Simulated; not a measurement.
# MgF6Rb2, PBE: a self-consistent calculation at fixed positions

Program: an electronic-structure code (development build), plane waves with its own PAW datasets. The cell is a known structure type with other elements put in, then strained and with its atoms displaced. It was generated, and needn't be a real material.

## Input

Lengths are in Å, energies in eV and positions fractional. Keys for the starting density, mixing and convergence are left out.

```yaml
crystal:
  lattice:
    - [0.122807, 4.094859, 4.206748]
    - [4.305533, 0.077689, 4.251866]
    - [4.410176, 4.24462, -0.026954]
  atoms:
    - { symbol: Mg, position: [0.004521, 0.002163, 0.994653] }
    - { symbol: F, position: [0.786192, 0.209627, 0.209327] }
    - { symbol: F, position: [0.211134, 0.796339, 0.208913] }
    - { symbol: F, position: [0.204135, 0.792155, 0.796052] }
    - { symbol: F, position: [0.795259, 0.211352, 0.783992] }
    - { symbol: F, position: [0.211802, 0.204575, 0.794848] }
    - { symbol: F, position: [0.79546, 0.784547, 0.210337] }
    - { symbol: Rb, position: [0.252214, 0.249422, 0.251758] }
    - { symbol: Rb, position: [0.756439, 0.749164, 0.750071] }
kpoints:
  mp_grid: { grid: [4, 4, 4], shift: [0.0, 0.0, 0.5] }
magnetization:
  spin_polarized: false
scf:
  occupations: { method: fermi_dirac }
  lower_state_search: "off"
hamiltonian:
  pseudopotentials: { kind: paw }
  xc: pbe
basis:
  ecutwfc: 420
```

## Result

- Free energy: -13310.9975 eV per cell, -1478.9997 eV per atom (its zero depends on the PAW datasets)
- Energy extrapolated to zero smearing: -13310.7717 eV per cell
- Valence electrons: 70
- k-points at the start of the run: 32
- Spin: not polarised

Electrons near each atom are the smooth valence density's integral over a sphere (radii in Å: Mg 1.40, F 0.96, Rb 1.40). The spheres may overlap, only waves up to 11 Å⁻¹ are summed, and the values aren't ionic charges.

| Atom | Electrons |
|---|---|
| Mg 1 | 12.89 |
| F 2 | 6.62 |
| F 3 | 6.64 |
| F 4 | 6.64 |
| F 5 | 6.64 |
| F 6 | 6.65 |
| F 7 | 6.62 |
| Rb 8 | 7.46 |
| Rb 9 | 7.46 |

Long-wave Fourier components of the smooth valence density, as its integral over the cell times exp(-iG·r), in electrons:

| h k l | d, Å | Re | Im |
|---|---|---|---|
| 0 0 1 | 4.984 | 18.2 | 0.25 |
| 1 1 1 | 4.939 | 17.9 | -0.12 |
| 0 1 0 | 4.820 | 18.2 | -0.11 |
| 1 0 0 | 4.751 | 18.4 | -0.29 |
| 0 1 1 | 4.292 | 10.6 | 0.62 |
| 1 1 0 | 4.242 | 10.5 | -0.45 |
| 1 0 1 | 4.126 | 10.6 | 0.08 |
| 1 1 2 | 3.058 | 7.58 | -0.26 |
| 1 2 1 | 3.025 | 7.53 | -1.18 |
| 1 0 -1 | 3.010 | 7.62 | -1.49 |
| 0 1 -1 | 2.984 | 7.37 | -0.17 |
| 2 1 1 | 2.932 | 7.11 | 0.36 |
| 1 -1 0 | 2.897 | 7.19 | -1.35 |
| 0 1 2 | 2.616 | 4.38 | 0.70 |

This state isn't known to be the ground state.
